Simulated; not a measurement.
# Mo2O8Cl2Fe2Br, r2SCAN: a self-consistent calculation at fixed positions

Program: an electronic-structure code (development build), plane waves with its own PAW datasets. The cell is a crystal's, with a point defect. It was generated, and needn't be a real material.

## Input

Lengths are in Å, energies in eV and positions fractional. Keys for the starting density, mixing and convergence are left out.

```yaml
crystal:
  lattice:
    - [7.290307, -0.01049, -0.080038]
    - [-0.01049, 7.10471, -0.048135]
    - [-0.060927, -0.036642, 5.45149]
  atoms:
    - { symbol: Mo, position: [0.750564, 0.25534, 0.998642] }
    - { symbol: Mo, position: [0.250683, 0.749068, 0.997981] }
    - { symbol: O, position: [0.249932, 0.958565, 0.2005] }
    - { symbol: O, position: [0.53668, 0.251176, 0.200299] }
    - { symbol: O, position: [0.253281, 0.540892, 0.205765] }
    - { symbol: O, position: [0.96639, 0.252086, 0.221671] }
    - { symbol: O, position: [0.741977, 0.039291, 0.79045] }
    - { symbol: O, position: [0.042517, 0.75302, 0.788118] }
    - { symbol: O, position: [0.755846, 0.468517, 0.786436] }
    - { symbol: O, position: [0.469468, 0.752384, 0.788386] }
    - { symbol: Cl, position: [0.254093, 0.244605, 0.710098] }
    - { symbol: Cl, position: [0.748009, 0.753261, 0.291966] }
    - { symbol: Fe, position: [0.248762, 0.249269, 0.265917] }
    - { symbol: Fe, position: [0.748677, 0.752997, 0.721336] }
    - { symbol: Br, position: [0.512017, 0.009976, 0.517935] }
kpoints:
  mp_grid: { grid: [3, 3, 4], shift: [0.0, 0.0, 0.0] }
magnetization:
  spin_polarized: false
scf:
  occupations: { method: fermi_dirac }
  lower_state_search: "off"
hamiltonian:
  pseudopotentials: { kind: paw }
  xc: r2scan
basis:
  ecutwfc: 500
```

## Result

- Free energy: -28406.8013 eV per cell, -1893.7868 eV per atom (its zero depends on the PAW datasets)
- Energy extrapolated to zero smearing: -28406.6257 eV per cell
- Valence electrons: 129
- k-points at the start of the run: 19
- Spin: not polarised

Electrons near each atom are the smooth valence density's integral over a sphere (radii in Å: Mo 1.40, O 0.95, Cl 1.28, Fe 1.40, Br 1.40). The spheres may overlap, only waves up to 11 Å⁻¹ are summed, and the values aren't ionic charges.

| Atom | Electrons |
|---|---|
| Mo 1 | 12.90 |
| Mo 2 | 13.15 |
| O 3 | 5.65 |
| O 4 | 5.58 |
| O 5 | 5.60 |
| O 6 | 5.54 |
| O 7 | 5.63 |
| O 8 | 5.59 |
| O 9 | 5.58 |
| O 10 | 5.57 |
| Cl 11 | 6.13 |
| Cl 12 | 6.15 |
| Fe 13 | 15.24 |
| Fe 14 | 15.34 |
| Br 15 | 5.88 |

Long-wave Fourier components of the smooth valence density, as its integral over the cell times exp(-iG·r), in electrons:

| h k l | d, Å | Re | Im |
|---|---|---|---|
| 1 0 0 | 7.289 | -6.31 | 0.31 |
| 0 1 0 | 7.104 | 5.94 | 0.08 |
| 0 0 1 | 5.450 | 21.1 | 0.82 |
| 1 -1 0 | 5.096 | 1.71 | 0.11 |
| 1 1 0 | 5.080 | -12.2 | -0.02 |
| 1 0 -1 | 4.412 | 35.7 | -0.98 |
| 0 1 -1 | 4.353 | 27.2 | -1.61 |
| 1 0 1 | 4.319 | -28.2 | -3.00 |
| 0 1 1 | 4.296 | -36.2 | 0.28 |
| 1 1 -1 | 3.763 | 30.0 | 0.49 |
| 1 -1 -1 | 3.733 | -22.8 | 0.03 |
| 1 -1 1 | 3.711 | -21.7 | -1.91 |
| 1 1 1 | 3.670 | 29.0 | -1.05 |
| 2 0 0 | 3.644 | -49.0 | -1.49 |

This state isn't known to be the ground state.
